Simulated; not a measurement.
# Mg2V2As2, a composed functional: a self-consistent calculation at fixed positions

Program: an electronic-structure code (development build), plane waves with its own PAW datasets. The cell is disordered. It was generated, and needn't be a real material.

## Input

Lengths are in Å, energies in eV and positions fractional. Keys for the starting density, mixing and convergence are left out.

```yaml
crystal:
  lattice:
    - [5.135419, 0.145935, -0.320236]
    - [-1.159706, 5.036077, 0.035928]
    - [-0.654495, 0.038431, 4.197815]
  atoms:
    - { symbol: Mg, position: [0.833846, 0.072275, 0.087697] }
    - { symbol: Mg, position: [0.576307, 0.3405, 0.614247] }
    - { symbol: V, position: [0.009285, 0.729388, 0.56971] }
    - { symbol: V, position: [0.32682, 0.977317, 0.139165] }
    - { symbol: As, position: [0.080763, 0.240834, 0.641691] }
    - { symbol: As, position: [0.222223, 0.464923, 0.150182] }
kpoints:
  mp_grid: { grid: [4, 4, 4], shift: [0.5, 0.5, 0.5] }
magnetization:
  spin_polarized: false
scf:
  occupations: { method: fermi_dirac }
  lower_state_search: "off"
hamiltonian:
  pseudopotentials: { kind: paw }
  xc: { exchange: r2scan, correlation: pbe }
basis:
  ecutwfc: 500
```

## Result

- Free energy: -19410.2240 eV per cell, -3235.0373 eV per atom (its zero depends on the PAW datasets)
- Energy extrapolated to zero smearing: -19410.1527 eV per cell
- Valence electrons: 76
- k-points at the start of the run: 32
- Spin: not polarised

Electrons near each atom are the smooth valence density's integral over a sphere (radii in Å: Mg 1.40, V 1.40, As 1.40). The spheres may overlap, only waves up to 11 Å⁻¹ are summed, and the values aren't ionic charges.

| Atom | Electrons |
|---|---|
| Mg 1 | 9.42 |
| Mg 2 | 9.20 |
| V 3 | 11.98 |
| V 4 | 12.10 |
| As 5 | 14.59 |
| As 6 | 14.42 |

Long-wave Fourier components of the smooth valence density, as its integral over the cell times exp(-iG·r), in electrons:

| h k l | d, Å | Re | Im |
|---|---|---|---|
| 0 1 0 | 5.067 | 0.83 | -14.2 |
| 1 0 0 | 4.935 | 15.7 | -17.6 |
| 0 0 1 | 4.149 | -2.30 | -2.84 |
| 1 -1 0 | 3.929 | 0.45 | 3.89 |
| 1 0 -1 | 3.565 | 1.77 | -11.6 |
| 1 1 0 | 3.240 | 0.40 | 8.44 |
| 0 1 1 | 3.223 | 14.7 | -4.23 |
| 0 1 -1 | 3.197 | 2.80 | 4.47 |
| 1 -1 -1 | 3.137 | -13.4 | 8.09 |
| 1 0 1 | 2.892 | -14.8 | 1.59 |
| 1 1 -1 | 2.735 | -5.02 | -2.76 |
| 1 -1 1 | 2.634 | 3.27 | 20.1 |
| 0 2 0 | 2.533 | 0.40 | 3.76 |
| 2 0 0 | 2.467 | 0.06 | -5.20 |

This state isn't known to be the ground state.
